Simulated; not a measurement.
# Na4Br8Er2, a composed functional: a self-consistent calculation at fixed positions

Program: an electronic-structure code (development build), plane waves with its own PAW datasets. The cell is a known structure type with other elements put in, at an estimated volume. It was generated, and needn't be a real material.

## Input

Lengths are in Å, energies in eV and positions fractional. Keys for the starting density, mixing and convergence are left out.

```yaml
crystal:
  lattice:
    - [4.270133, 0.0, 0.0]
    - [0.0, 12.559437, 0.0]
    - [-0.324451, 0.0, 7.536811]
  atoms:
    - { symbol: Na, position: [0.5153, 0.179, 0.4035] }
    - { symbol: Na, position: [0.4847, 0.679, 0.0965] }
    - { symbol: Na, position: [0.4847, 0.821, 0.5965] }
    - { symbol: Na, position: [0.5153, 0.321, 0.9035] }
    - { symbol: Br, position: [0.0064, 0.1963, 0.121] }
    - { symbol: Br, position: [0.9936, 0.6963, 0.379] }
    - { symbol: Br, position: [0.9936, 0.8037, 0.879] }
    - { symbol: Br, position: [0.0064, 0.3037, 0.621] }
    - { symbol: Er, position: [0.0, 0.0, 0.0] }
    - { symbol: Er, position: [0.0, 0.5, 0.5] }
    - { symbol: Br, position: [0.4433, 0.9528, 0.2479] }
    - { symbol: Br, position: [0.5567, 0.4528, 0.2521] }
    - { symbol: Br, position: [0.5567, 0.0472, 0.7521] }
    - { symbol: Br, position: [0.4433, 0.5472, 0.7479] }
kpoints:
  mp_grid: { grid: [4, 2, 3], shift: [0.0, 0.5, 0.5] }
magnetization:
  spin_polarized: false
scf:
  occupations: { method: fermi_dirac }
  lower_state_search: "off"
hamiltonian:
  pseudopotentials: { kind: paw }
  xc:
    exchange: { pbe: { weight: 1.0, kappa: 1.224, mu: 0.2576 } }
    correlation: lda
basis:
  ecutwfc: 420
```

## Result

- Free energy: -53281.0318 eV per cell, -3805.7880 eV per atom (its zero depends on the PAW datasets)
- Energy extrapolated to zero smearing: -53280.4719 eV per cell
- Valence electrons: 136
- k-points at the start of the run: 7
- Spin: not polarised

Electrons near each atom are the smooth valence density's integral over a sphere (radii in Å: Na 1.40, Br 1.40, Er 1.40). The spheres may overlap, only waves up to 11 Å⁻¹ are summed, and the values aren't ionic charges.

| Atom | Electrons |
|---|---|
| Na 1 | 8.16 |
| Na 2 | 8.16 |
| Na 3 | 8.16 |
| Na 4 | 8.16 |
| Br 5 | 6.25 |
| Br 6 | 6.25 |
| Br 7 | 6.25 |
| Br 8 | 6.25 |
| Er 9 | 20.22 |
| Er 10 | 20.22 |
| Br 11 | 6.23 |
| Br 12 | 6.23 |
| Br 13 | 6.23 |
| Br 14 | 6.23 |

Long-wave Fourier components of the smooth valence density, as its integral over the cell times exp(-iG·r), in electrons:

| h k l | d, Å | Re | Im |
|---|---|---|---|
| 0 1 1 | 6.463 | 33.7 | 0.00 |
| 0 1 -1 | 6.463 | 33.7 | 0.00 |
| 0 2 0 | 6.280 | 19.8 | 0.00 |
| 0 2 1 | 4.824 | -11.0 | 0.00 |
| 0 2 -1 | 4.824 | 11.0 | 0.00 |
| 1 0 0 | 4.266 | 6.54 | 0.00 |
| 1 1 0 | 4.040 | 3.68 | 0.00 |
| 1 -1 0 | 4.040 | -3.68 | 0.00 |
| 0 0 2 | 3.768 | 27.6 | 0.00 |
| 0 3 1 | 3.660 | 45.8 | 0.00 |
| 0 3 -1 | 3.660 | 45.8 | 0.00 |
| 1 1 -1 | 3.622 | 51.0 | 0.00 |
| 1 -1 -1 | 3.622 | 51.0 | 0.00 |
| 0 1 2 | 3.609 | 9.25 | 0.00 |

This state isn't known to be the ground state.
